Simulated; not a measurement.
# B2Ir3Er, PBE: a self-consistent calculation at fixed positions

Program: an electronic-structure code (development build), plane waves with its own PAW datasets. The cell is a slab in vacuum. It was generated, and needn't be a real material.

## Input

Lengths are in Å, energies in eV and positions fractional. Keys for the starting density, mixing and convergence are left out.

```yaml
crystal:
  lattice:
    - [5.431393, 0.0, 0.0]
    - [-0.009613, -3.055321, 0.0]
    - [0.0, 0.0, 20.14450751]
  atoms:
    - { symbol: B, position: [0.925716, 0.930261, 0.49069003], spin: 0.0 }
    - { symbol: B, position: [0.405205, 0.993591, 0.42195124], spin: 0.0 }
    - { symbol: Ir, position: [0.889579, 0.54365, 0.57065201], spin: 1.0 }
    - { symbol: Ir, position: [0.676329, 0.525461, 0.46008895], spin: -1.0 }
    - { symbol: Ir, position: [0.130122, 0.498372, 0.46400544], spin: 1.0 }
    - { symbol: Er, position: [0.402412, 0.994703, 0.57804876], spin: -3.0 }
kpoints:
  mp_grid: { grid: [4, 6, 1], shift: [0.5, 0.5, 0.0] }
magnetization:
  spin_polarized: true
scf:
  occupations: { method: fermi_dirac }
hamiltonian:
  pseudopotentials: { kind: paw }
  xc: pbe
efield:
  axis: 3
  dipole_correction: true
basis:
  ecutwfc: 420
```

## Result

- Free energy: -48201.2998 eV per cell, -8033.5500 eV per atom (its zero depends on the PAW datasets)
- Energy extrapolated to zero smearing: -48201.1660 eV per cell
- Valence electrons: 79
- k-points at the start of the run: 12
- Spin: collinear
- Total spin moment of the cell: about -2.9 μB

Electrons near each atom are the smooth valence density's integral over a sphere (radii in Å: B 1.15, Ir 1.40, Er 1.40). The spheres may overlap, only waves up to 11 Å⁻¹ are summed, and the values aren't ionic charges. The spin moments are the program's own, from other spheres that don't overlap.

| Atom | Electrons | Spin moment, μB |
|---|---|---|
| B 1 | 4.14 | 0.00 |
| B 2 | 2.60 | 0.00 |
| Ir 3 | 16.17 | -0.08 |
| Ir 4 | 16.41 | -0.03 |
| Ir 5 | 16.62 | -0.02 |
| Er 6 | 19.96 | -2.57 |

Long-wave Fourier components of the smooth valence density, as its integral over the cell times exp(-iG·r), in electrons:

| h k l | d, Å | Re | Im |
|---|---|---|---|
| 0 0 1 | 20.145 | -72.4 | 7.93 |
| 0 0 2 | 10.072 | 54.8 | -12.5 |
| 0 0 3 | 6.715 | -31.2 | 11.7 |
| 1 0 0 | 5.431 | -0.70 | 0.55 |
| 1 0 1 | 5.244 | 1.27 | -3.16 |
| 1 0 -1 | 5.244 | -1.51 | 1.43 |
| 0 0 4 | 5.036 | 7.64 | -5.67 |
| 1 0 2 | 4.781 | -0.19 | 5.74 |
| 1 0 -2 | 4.781 | 4.77 | -2.36 |
| 1 0 3 | 4.223 | -2.04 | -7.53 |
| 1 0 -3 | 4.223 | -8.01 | 2.14 |
| 0 0 5 | 4.029 | 10.9 | -3.84 |
| 1 0 4 | 3.693 | 4.59 | 7.90 |
| 1 0 -4 | 3.693 | 10.1 | -1.03 |

This state isn't known to be the ground state. An open f shell has many self-consistent states, and a run often ends in a higher one.
